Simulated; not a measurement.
# GeBaGaH, PBE0 with spin-orbit coupling: a self-consistent calculation at fixed positions

Program: an electronic-structure code (development build), plane waves with its own PAW datasets. The cell is strained, with displaced atoms. It was generated, and needn't be a real material.

## Input

Lengths are in Å, energies in eV and positions fractional. Keys for the starting density, mixing and convergence are left out.

```yaml
crystal:
  lattice:
    - [2.046547, 3.541616, 0.085765]
    - [-2.311164, 3.694393, 0.088651]
    - [-0.003455, 0.120565, 5.120813]
  atoms:
    - { symbol: Ge, position: [0.339851, 0.329949, 0.443922] }
    - { symbol: Ba, position: [0.007297, 0.994412, 0.006056] }
    - { symbol: Ga, position: [0.661332, 0.661183, 0.544736] }
    - { symbol: H, position: [0.665189, 0.66427, 0.873025] }
kpoints:
  mp_grid: { grid: [3, 3, 2], shift: [0, 0, 0] }
magnetization:
  noncollinear: true
  spin_orbit: true
scf:
  occupations: { method: cold, width: 0.0362 }
hamiltonian:
  pseudopotentials: { kind: paw_fr }
  xc: pbe0
basis:
  ecutwfc: 420
```

## Result

The hybrid ran on the mesh above. Its free energy and density were then corrected to a 5×5×4 mesh, by adding the change that a PBE run showed between the two meshes.

- Free energy: -14047.7030 eV per cell, -3511.9257 eV per atom (its zero depends on the PAW datasets)
- Valence electrons: 38
- k-points at the start of the run: 10
- Spin: spinor wavefunctions, with every site's spin moment under 0.01 μB

Electrons near each atom are the smooth valence density's integral over a sphere (radii in Å: Ge 1.40, Ba 1.40, Ga 1.40, H 0.66). The spheres may overlap, only waves up to 11 Å⁻¹ are summed, and the values aren't ionic charges.

| Atom | Electrons |
|---|---|
| Ge 1 | 13.08 |
| Ba 2 | 7.39 |
| Ga 3 | 12.23 |
| H 4 | 0.70 |

Long-wave Fourier components of the smooth valence density, as its integral over the cell times exp(-iG·r), in electrons:

| h k l | d, Å | Re | Im |
|---|---|---|---|
| 0 0 1 | 5.116 | -15.0 | -0.69 |
| 0 1 0 | 3.849 | -6.26 | -0.17 |
| 1 0 0 | 3.612 | -6.88 | -0.16 |
| 1 1 0 | 3.608 | -5.39 | -0.26 |
| 0 1 1 | 3.112 | 6.88 | 1.09 |
| 0 1 -1 | 3.040 | 17.9 | 1.26 |
| 1 1 1 | 3.017 | 17.2 | -0.50 |
| 1 0 1 | 2.986 | 7.11 | 0.65 |
| 1 0 -1 | 2.917 | 17.6 | 0.46 |
| 1 1 -1 | 2.885 | 5.39 | -0.72 |
| 0 0 2 | 2.558 | 15.9 | 1.72 |
| 1 -1 0 | 2.175 | 17.1 | -0.61 |
| 1 2 0 | 2.172 | 17.0 | 0.81 |
| 0 1 2 | 2.155 | 2.49 | -0.47 |

This state isn't known to be the ground state.
